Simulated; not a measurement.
# DyRh, r2SCAN +U: a self-consistent calculation at fixed positions

Program: an electronic-structure code (development build), plane waves with its own PAW datasets. The cell matches entry 1524191 of the Crystallography Open Database, at 1.003 times its volume per atom.

## Input

Lengths are in Å, energies in eV and positions fractional. Keys for the starting density, mixing and convergence are left out.

```yaml
crystal:
  lattice:
    - [3.39745707, 0.0, 0.0]
    - [0.0, 3.39745707, 0.0]
    - [0.0, 0.0, 3.39745707]
  atoms:
    - { symbol: Dy, position: [0.0, 0.0, 0.0] }
    - { symbol: Rh, position: [0.5, 0.5, 0.5] }
kpoints:
  mp_grid: { grid: [5, 5, 5], shift: [0.0, 0.0, 0.0] }
magnetization:
  spin_polarized: true
scf:
  occupations: { method: gaussian, width: 0.0225 }
hamiltonian:
  pseudopotentials: { kind: paw }
  xc: r2scan
  hubbard:
    projectors: all-electron-ortho-atomic
    sites:
      - { species: Dy, l: f, u: 4.76, j: 0.46 }
      - { species: Rh, l: d, u: 4.02, j: 0.73 }
basis:
  ecutwfc: 500
```

## Result

- Free energy: -17033.2363 eV per cell, -8516.6182 eV per atom (its zero depends on the PAW datasets)
- Energy extrapolated to zero smearing: -17033.2363 eV per cell
- Valence electrons: 37
- k-points at the start of the run: 63 (the crystal's symmetry wasn't imposed)
- Spin: collinear
- Total spin moment of the cell: about 5.0 μB

Electrons near each atom are the smooth valence density's integral over a sphere (radii in Å: Dy 1.40, Rh 1.40). The spheres may overlap, only waves up to 11 Å⁻¹ are summed, and the values aren't ionic charges. The spin moments are the program's own, from other spheres that don't overlap.

| Atom | Electrons | Spin moment, μB |
|---|---|---|
| Dy 1 | 17.81 | 5.12 |
| Rh 2 | 16.38 | -0.35 |

Long-wave Fourier components of the smooth valence density, as its integral over the cell times exp(-iG·r), in electrons:

| h k l | d, Å | Re | Im |
|---|---|---|---|
| 0 0 1 | 3.397 | 1.66 | 0.00 |
| 0 1 0 | 3.397 | 1.64 | 0.00 |
| 1 0 0 | 3.397 | 1.64 | 0.00 |
| 0 1 1 | 2.402 | 19.0 | 0.00 |
| 0 1 -1 | 2.402 | 19.0 | 0.00 |
| 1 0 1 | 2.402 | 19.0 | 0.00 |
| 1 0 -1 | 2.402 | 19.0 | 0.00 |
| 1 1 0 | 2.402 | 19.0 | 0.00 |
| 1 -1 0 | 2.402 | 19.0 | 0.00 |
| 1 1 1 | 1.962 | 1.93 | 0.00 |
| 1 1 -1 | 1.962 | 1.93 | 0.00 |
| 1 -1 1 | 1.962 | 1.93 | 0.00 |
| 1 -1 -1 | 1.962 | 1.93 | 0.00 |
| 0 0 2 | 1.699 | 11.8 | 0.00 |

This state isn't known to be the ground state. An open f shell has many self-consistent states, and a run often ends in a higher one.
